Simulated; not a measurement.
# Cs2SbAgCl6, r2SCAN: a self-consistent calculation at fixed positions

Program: an electronic-structure code (development build), plane waves with its own PAW datasets. The cell is strained, with displaced atoms. It was generated, and needn't be a real material.

## Input

Lengths are in Å, energies in eV and positions fractional. Keys for the starting density, mixing and convergence are left out.

```yaml
crystal:
  lattice:
    - [0.062873, 5.514279, 5.252032]
    - [5.322841, -0.037998, 5.352903]
    - [5.22458, 5.51689, 0.060263]
  atoms:
    - { symbol: Cs, position: [0.291351, 0.191482, 0.234389] }
    - { symbol: Cs, position: [0.679882, 0.769119, 0.820951] }
    - { symbol: Sb, position: [0.968754, 0.027556, 0.969859] }
    - { symbol: Ag, position: [0.570473, 0.463651, 0.435157] }
    - { symbol: Cl, position: [0.733783, 0.248504, 0.262416] }
    - { symbol: Cl, position: [0.286701, 0.728268, 0.237693] }
    - { symbol: Cl, position: [0.251448, 0.743248, 0.742633] }
    - { symbol: Cl, position: [0.745166, 0.262235, 0.738118] }
    - { symbol: Cl, position: [0.271127, 0.228705, 0.776221] }
    - { symbol: Cl, position: [0.765629, 0.722065, 0.289503] }
kpoints:
  mp_grid: { grid: [3, 3, 3], shift: [0.5, 0.5, 0.5] }
magnetization:
  spin_polarized: false
scf:
  occupations: { method: fermi_dirac }
  lower_state_search: "off"
hamiltonian:
  pseudopotentials: { kind: paw }
  xc: r2scan
basis:
  ecutwfc: 500
```

## Result

- Free energy: -31989.1167 eV per cell, -3198.9117 eV per atom (its zero depends on the PAW datasets)
- Energy extrapolated to zero smearing: -31989.1167 eV per cell
- Valence electrons: 94
- k-points at the start of the run: 14
- Spin: not polarised

Electrons near each atom are the smooth valence density's integral over a sphere (radii in Å: Cs 1.40, Sb 1.40, Ag 1.40, Cl 1.28). The spheres may overlap, only waves up to 11 Å⁻¹ are summed, and the values aren't ionic charges.

| Atom | Electrons |
|---|---|
| Cs 1 | 6.68 |
| Cs 2 | 6.70 |
| Sb 3 | 12.72 |
| Ag 4 | 18.29 |
| Cl 5 | 6.51 |
| Cl 6 | 6.23 |
| Cl 7 | 6.18 |
| Cl 8 | 6.23 |
| Cl 9 | 6.20 |
| Cl 10 | 6.23 |

Long-wave Fourier components of the smooth valence density, as its integral over the cell times exp(-iG·r), in electrons:

| h k l | d, Å | Re | Im |
|---|---|---|---|
| 0 1 0 | 6.265 | -2.62 | -5.49 |
| 1 1 1 | 6.208 | -7.00 | -0.88 |
| 0 0 1 | 6.108 | -0.90 | -4.96 |
| 1 0 0 | 6.104 | -9.87 | 9.25 |
| 1 0 1 | 5.534 | 26.6 | 1.99 |
| 1 1 0 | 5.270 | 27.5 | -6.15 |
| 0 1 1 | 5.240 | 25.9 | 10.9 |
| 0 1 -1 | 3.831 | 23.7 | -6.18 |
| 1 -1 0 | 3.817 | 18.9 | -7.06 |
| 2 1 1 | 3.803 | 23.1 | 6.02 |
| 1 1 2 | 3.793 | 19.4 | 6.69 |
| 1 2 1 | 3.774 | 22.0 | 7.32 |
| 1 0 -1 | 3.660 | 16.9 | -11.8 |
| 1 -1 1 | 3.328 | -5.74 | 9.09 |

This state isn't known to be the ground state.
